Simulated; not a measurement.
# Sm3Ge4Li3, r2SCAN: a self-consistent calculation at fixed positions

Program: an electronic-structure code (development build), plane waves with its own PAW datasets. The cell is a crystal's, with a point defect. It was generated, and needn't be a real material.

## Input

Lengths are in Å, energies in eV and positions fractional. Keys for the starting density, mixing and convergence are left out.

```yaml
crystal:
  lattice:
    - [0.083019, 6.89628, 0.113118]
    - [4.344239, 0.05354, 0.024243]
    - [2.173348, 3.353702, -7.272166]
  atoms:
    - { symbol: Sm, position: [0.995369, 0.997986, 9.6e-05] }
    - { symbol: Sm, position: [0.36309, 0.880625, 0.254138] }
    - { symbol: Sm, position: [0.624181, 0.120592, 0.738236] }
    - { symbol: Ge, position: [0.688581, 0.500376, 0.994342] }
    - { symbol: Ge, position: [0.305211, 0.50523, 0.010939] }
    - { symbol: Ge, position: [0.216853, 0.220228, 0.577972] }
    - { symbol: Ge, position: [0.776064, 0.778793, 0.42723] }
    - { symbol: Li, position: [0.644152, 0.327457, 0.345922] }
    - { symbol: Li, position: [0.352659, 0.686912, 0.653532] }
    - { symbol: Li, position: [0.978995, 0.669972, 0.659772] }
kpoints:
  mp_grid: { grid: [3, 4, 3], shift: [0.0, 0.0, 0.5] }
magnetization:
  spin_polarized: false
scf:
  occupations: { method: fermi_dirac }
  lower_state_search: standard
hamiltonian:
  pseudopotentials: { kind: paw }
  xc: r2scan
basis:
  ecutwfc: 500
```

## Result

- Free energy: -42592.0516 eV per cell, -4259.2052 eV per atom (its zero depends on the PAW datasets)
- Energy extrapolated to zero smearing: -42591.7658 eV per cell
- Valence electrons: 113
- k-points at the start of the run: 19
- Spin: not polarised

Electrons near each atom are the smooth valence density's integral over a sphere (radii in Å: Sm 1.40, Ge 1.40, Li 1.40). The spheres may overlap, only waves up to 11 Å⁻¹ are summed, and the values aren't ionic charges.

| Atom | Electrons |
|---|---|
| Sm 1 | 13.64 |
| Sm 2 | 13.65 |
| Sm 3 | 13.67 |
| Ge 4 | 13.06 |
| Ge 5 | 13.01 |
| Ge 6 | 12.93 |
| Ge 7 | 12.87 |
| Li 8 | 2.90 |
| Li 9 | 2.96 |
| Li 10 | 2.90 |

Long-wave Fourier components of the smooth valence density, as its integral over the cell times exp(-iG·r), in electrons:

| h k l | d, Å | Re | Im |
|---|---|---|---|
| 0 0 1 | 7.338 | 10.9 | 2.17 |
| 1 0 0 | 6.318 | -9.89 | -0.12 |
| 1 0 1 | 6.161 | -4.82 | 1.23 |
| 0 1 0 | 4.176 | 5.92 | 2.51 |
| 0 1 1 | 4.153 | 6.11 | -0.70 |
| 1 0 -1 | 4.052 | 4.59 | -2.12 |
| 1 0 2 | 3.929 | -1.63 | -0.05 |
| 1 1 1 | 3.715 | 18.2 | -2.64 |
| 0 0 2 | 3.669 | 21.6 | -4.02 |
| 1 -1 0 | 3.635 | 16.2 | -2.04 |
| 2 0 1 | 3.446 | 30.9 | 4.11 |
| 1 1 0 | 3.350 | 0.68 | 1.31 |
| 1 1 2 | 3.279 | 3.46 | 0.80 |
| 1 -1 -1 | 3.268 | 2.04 | 1.60 |

This state isn't known to be the ground state.
